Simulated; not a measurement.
# O2B2TeCl, a composed functional: a self-consistent calculation at fixed positions

Program: an electronic-structure code (development build), plane waves with its own PAW datasets. The cell is a crystal's, with a point defect. It was generated, and needn't be a real material.

## Input

Lengths are in Å, energies in eV and positions fractional. Keys for the starting density, mixing and convergence are left out.

```yaml
crystal:
  lattice:
    - [3.248156, 0.034329, -0.067293]
    - [0.034329, 3.153351, -0.071416]
    - [-0.178408, -0.189339, 8.337573]
  atoms:
    - { symbol: O, position: [0.028699, 0.565275, 0.256203] }
    - { symbol: O, position: [0.510397, 0.000258, 0.766815] }
    - { symbol: B, position: [0.996749, 0.067659, 0.996489] }
    - { symbol: B, position: [0.582274, 0.46586, 0.004356] }
    - { symbol: Te, position: [0.072907, 0.560623, 0.640376] }
    - { symbol: Cl, position: [0.439013, 0.930483, 0.356611] }
kpoints:
  mp_grid: { grid: [6, 6, 2], shift: [0.5, 0.5, 0.0] }
magnetization:
  spin_polarized: false
scf:
  occupations: { method: fermi_dirac }
  lower_state_search: "off"
hamiltonian:
  pseudopotentials: { kind: paw }
  xc:
    exchange: { pbe: { weight: 1.0, kappa: 1.232, mu: 0.109 } }
    correlation: pbe
basis:
  ecutwfc: 420
```

## Result

- Free energy: -9342.8491 eV per cell, -1557.1415 eV per atom (its zero depends on the PAW datasets)
- Energy extrapolated to zero smearing: -9342.8032 eV per cell
- Valence electrons: 41
- k-points at the start of the run: 36
- Spin: not polarised

Electrons near each atom are the smooth valence density's integral over a sphere (radii in Å: O 0.95, B 1.15, Te 1.40, Cl 1.28). The spheres may overlap, only waves up to 11 Å⁻¹ are summed, and the values aren't ionic charges.

| Atom | Electrons |
|---|---|
| O 1 | 5.33 |
| O 2 | 5.44 |
| B 3 | 2.20 |
| B 4 | 2.20 |
| Te 5 | 13.84 |
| Cl 6 | 6.07 |

Long-wave Fourier components of the smooth valence density, as its integral over the cell times exp(-iG·r), in electrons:

| h k l | d, Å | Re | Im |
|---|---|---|---|
| 0 0 1 | 8.326 | -7.54 | 6.24 |
| 0 0 2 | 4.163 | -9.60 | -5.32 |
| 1 0 0 | 3.245 | 5.47 | -5.53 |
| 0 1 0 | 3.150 | -5.36 | 5.98 |
| 1 0 -1 | 3.067 | -4.96 | 3.78 |
| 0 1 -1 | 2.991 | 3.91 | -3.25 |
| 1 0 1 | 2.982 | -2.65 | 4.37 |
| 0 1 1 | 2.904 | 4.17 | -4.33 |
| 0 0 3 | 2.775 | 11.6 | 2.95 |
| 1 0 -2 | 2.612 | 1.86 | 11.8 |
| 0 1 -2 | 2.568 | -1.23 | -13.0 |
| 1 0 2 | 2.510 | -3.18 | -7.90 |
| 0 1 2 | 2.460 | 2.25 | 6.93 |
| 1 1 0 | 2.284 | -11.5 | 5.50 |

This state isn't known to be the ground state.
